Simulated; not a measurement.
# Ce4Sb4, PBE: a self-consistent calculation at fixed positions

Program: an electronic-structure code (development build), plane waves with its own PAW datasets. The cell is a known structure type with other elements put in, at an estimated volume. It was generated, and needn't be a real material.

## Input

Lengths are in Å, energies in eV and positions fractional. Keys for the starting density, mixing and convergence are left out.

```yaml
crystal:
  lattice:
    - [4.53282941, 0.0, 0.0]
    - [0.0, 4.53282941, 0.0]
    - [0.0, 0.0, 11.45667662]
  atoms:
    - { symbol: Ce, position: [0.0, 0.0, 0.0] }
    - { symbol: Ce, position: [0.0, 0.0, 0.5] }
    - { symbol: Ce, position: [0.5, 0.5, 0.0] }
    - { symbol: Ce, position: [0.5, 0.5, 0.5] }
    - { symbol: Sb, position: [0.5, 0.0, 0.11925] }
    - { symbol: Sb, position: [0.5, 0.0, 0.61925] }
    - { symbol: Sb, position: [0.0, 0.5, 0.38075] }
    - { symbol: Sb, position: [0.0, 0.5, 0.88075] }
kpoints:
  mp_grid: { grid: [4, 4, 2], shift: [0.0, 0.0, 0.5] }
magnetization:
  spin_polarized: true
scf:
  occupations: { method: fermi_dirac }
hamiltonian:
  pseudopotentials: { kind: paw }
  xc: pbe
basis:
  ecutwfc: 420
```

## Result

- Free energy: -52229.4987 eV per cell, -6528.6873 eV per atom (its zero depends on the PAW datasets)
- Energy extrapolated to zero smearing: -52229.2621 eV per cell
- Valence electrons: 108
- k-points at the start of the run: 6
- Spin: collinear, with every site's spin moment under 0.01 μB

Electrons near each atom are the smooth valence density's integral over a sphere (radii in Å: Ce 1.40, Sb 1.40). The spheres may overlap, only waves up to 11 Å⁻¹ are summed, and the values aren't ionic charges.

| Atom | Electrons |
|---|---|
| Ce 1 | 9.99 |
| Ce 2 | 9.99 |
| Ce 3 | 9.99 |
| Ce 4 | 9.99 |
| Sb 5 | 13.72 |
| Sb 6 | 13.72 |
| Sb 7 | 13.72 |
| Sb 8 | 13.72 |

Long-wave Fourier components of the smooth valence density, as its integral over the cell times exp(-iG·r), in electrons:

| h k l | d, Å | Re | Im |
|---|---|---|---|
| 0 0 2 | 5.728 | 39.8 | 0.00 |
| 0 1 2 | 3.555 | 0.00 | -40.7 |
| 0 1 -2 | 3.555 | 0.00 | 40.7 |
| 1 0 2 | 3.555 | 0.00 | 40.7 |
| 1 0 -2 | 3.555 | 0.00 | -40.7 |
| 1 1 0 | 3.205 | -17.2 | 0.00 |
| 1 -1 0 | 3.205 | -17.2 | 0.00 |
| 0 0 4 | 2.864 | -16.5 | 0.00 |
| 1 1 2 | 2.797 | 13.5 | 0.00 |
| 1 1 -2 | 2.797 | 13.5 | 0.00 |
| 1 -1 2 | 2.797 | 13.5 | 0.00 |
| 1 -1 -2 | 2.797 | 13.5 | 0.00 |
| 0 1 4 | 2.421 | 0.00 | -4.81 |
| 0 1 -4 | 2.421 | 0.00 | 4.81 |

This state isn't known to be the ground state. An open f shell has many self-consistent states, and a run often ends in a higher one.
